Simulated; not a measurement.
# Bi4S4Cl4, a composed functional: a self-consistent calculation at fixed positions

Program: an electronic-structure code (development build), plane waves with its own PAW datasets. The cell is a known structure type with other elements put in, at an estimated volume. It was generated, and needn't be a real material.

## Input

Lengths are in Å, energies in eV and positions fractional. Keys for the starting density, mixing and convergence are left out.

```yaml
crystal:
  lattice:
    - [7.757888, 0.0, 0.0]
    - [0.0, 9.382982, 0.0]
    - [0.0, 0.0, 3.878944]
  atoms:
    - { symbol: Bi, position: [0.138, 0.135, 0.25] }
    - { symbol: Bi, position: [0.862, 0.865, 0.75] }
    - { symbol: Bi, position: [0.638, 0.365, 0.25] }
    - { symbol: Bi, position: [0.362, 0.635, 0.75] }
    - { symbol: S, position: [0.8, 0.04, 0.25] }
    - { symbol: S, position: [0.2, 0.96, 0.75] }
    - { symbol: S, position: [0.3, 0.46, 0.25] }
    - { symbol: S, position: [0.7, 0.54, 0.75] }
    - { symbol: Cl, position: [0.48, 0.82, 0.25] }
    - { symbol: Cl, position: [0.52, 0.18, 0.75] }
    - { symbol: Cl, position: [0.98, 0.68, 0.25] }
    - { symbol: Cl, position: [0.02, 0.32, 0.75] }
kpoints:
  mp_grid: { grid: [3, 2, 5], shift: [0.5, 0.0, 0.0] }
magnetization:
  spin_polarized: false
scf:
  occupations: { method: fermi_dirac }
  lower_state_search: "off"
hamiltonian:
  pseudopotentials: { kind: paw }
  xc: { exchange: { slater: 0.59, pbe: 0.41 }, correlation: lda }
basis:
  ecutwfc: 420
```

## Result

- Free energy: -56842.9057 eV per cell, -4736.9088 eV per atom (its zero depends on the PAW datasets)
- Energy extrapolated to zero smearing: -56842.9055 eV per cell
- Valence electrons: 112
- k-points at the start of the run: 12
- Spin: not polarised

Electrons near each atom are the smooth valence density's integral over a sphere (radii in Å: Bi 1.40, S 1.32, Cl 1.28). The spheres may overlap, only waves up to 11 Å⁻¹ are summed, and the values aren't ionic charges.

| Atom | Electrons |
|---|---|
| Bi 1 | 12.72 |
| Bi 2 | 12.72 |
| Bi 3 | 12.72 |
| Bi 4 | 12.72 |
| S 5 | 5.34 |
| S 6 | 5.34 |
| S 7 | 5.34 |
| S 8 | 5.34 |
| Cl 9 | 6.22 |
| Cl 10 | 6.22 |
| Cl 11 | 6.22 |
| Cl 12 | 6.22 |

Long-wave Fourier components of the smooth valence density, as its integral over the cell times exp(-iG·r), in electrons:

| h k l | d, Å | Re | Im |
|---|---|---|---|
| 1 1 0 | 5.979 | 16.9 | 0.00 |
| 1 -1 0 | 5.979 | 16.9 | 0.00 |
| 0 2 0 | 4.691 | -3.98 | 0.00 |
| 1 2 0 | 4.014 | -21.4 | 0.00 |
| 1 -2 0 | 4.014 | 21.4 | 0.00 |
| 2 0 0 | 3.879 | -0.16 | 0.00 |
| 0 1 1 | 3.585 | -15.2 | 0.00 |
| 0 1 -1 | 3.585 | 15.2 | 0.00 |
| 2 1 0 | 3.585 | -29.3 | 0.00 |
| 2 -1 0 | 3.585 | 29.3 | 0.00 |
| 1 1 1 | 3.254 | -6.83 | 0.00 |
| 1 1 -1 | 3.254 | 6.83 | 0.00 |
| 1 -1 1 | 3.254 | -6.83 | 0.00 |
| 1 -1 -1 | 3.254 | 6.83 | 0.00 |

This state isn't known to be the ground state.
